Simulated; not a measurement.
# B2Co4, a composed functional: a self-consistent calculation at fixed positions

Program: an electronic-structure code (development build), plane waves with its own PAW datasets. The cell is a known structure type with other elements put in, then strained and with its atoms displaced. It was generated, and needn't be a real material.

## Input

Lengths are in Å, energies in eV and positions fractional. Keys for the starting density, mixing and convergence are left out.

```yaml
crystal:
  lattice:
    - [0.010096, 3.12092, 3.038033]
    - [3.077191, -0.016492, 3.064621]
    - [3.088473, 3.158789, -0.027773]
  atoms:
    - { symbol: B, position: [0.020571, 0.970811, 0.991048] }
    - { symbol: B, position: [0.283334, 0.261069, 0.224499] }
    - { symbol: Co, position: [0.609882, 0.644898, 0.653663] }
    - { symbol: Co, position: [0.131947, 0.639532, 0.587236] }
    - { symbol: Co, position: [0.665641, 0.597944, 0.081621] }
    - { symbol: Co, position: [0.610845, 0.1741, 0.598154] }
kpoints:
  mp_grid: { grid: [4, 3, 3], shift: [0, 0, 0] }
magnetization:
  spin_polarized: false
scf:
  occupations: { method: gaussian, width: 0.0694 }
hamiltonian:
  pseudopotentials: { kind: paw }
  xc: { preset: r2scan0, exx: 0.085 }
basis:
  ecutwfc: 500
```

## Result

The hybrid ran on the mesh above. Its free energy and density were then corrected to a 5×5×5 mesh, by adding the change that an r2SCAN run showed between the two meshes.

- Free energy: -20824.4340 eV per cell, -3470.7390 eV per atom (its zero depends on the PAW datasets)
- Valence electrons: 74
- k-points at the start of the run: 19
- Spin: not polarised

Electrons near each atom are the smooth valence density's integral over a sphere (radii in Å: B 1.15, Co 1.39). The spheres may overlap, only waves up to 11 Å⁻¹ are summed, and the values aren't ionic charges.

| Atom | Electrons |
|---|---|
| B 1 | 2.24 |
| B 2 | 2.27 |
| Co 3 | 18.02 |
| Co 4 | 17.78 |
| Co 5 | 18.00 |
| Co 6 | 17.72 |

Long-wave Fourier components of the smooth valence density, as the integral over the cell of the density times exp(-iG·r), in electrons:

| h k l | d, Å | Re | Im |
|---|---|---|---|
| 0 0 1 | 3.605 | -16.9 | 18.1 |
| 0 1 0 | 3.587 | -20.5 | 15.8 |
| 1 1 1 | 3.562 | -13.2 | -21.8 |
| 1 0 0 | 3.547 | -17.4 | 17.3 |
| 1 0 1 | 3.148 | -0.52 | 0.20 |
| 0 1 1 | 3.078 | -5.74 | -0.44 |
| 1 1 0 | 3.065 | 3.09 | 0.05 |
| 0 1 -1 | 2.215 | 1.77 | 3.06 |
| 1 1 2 | 2.208 | 2.28 | 4.16 |
| 1 -1 0 | 2.193 | 0.71 | -6.79 |
| 2 1 1 | 2.177 | 1.04 | 0.11 |
| 1 0 -1 | 2.172 | 2.34 | 9.74 |
| 1 2 1 | 2.171 | 1.58 | 10.8 |
| 1 0 2 | 1.902 | 12.6 | 12.9 |

This state isn't known to be the ground state. Spin polarisation was switched off, and a magnetic state may lie much lower.
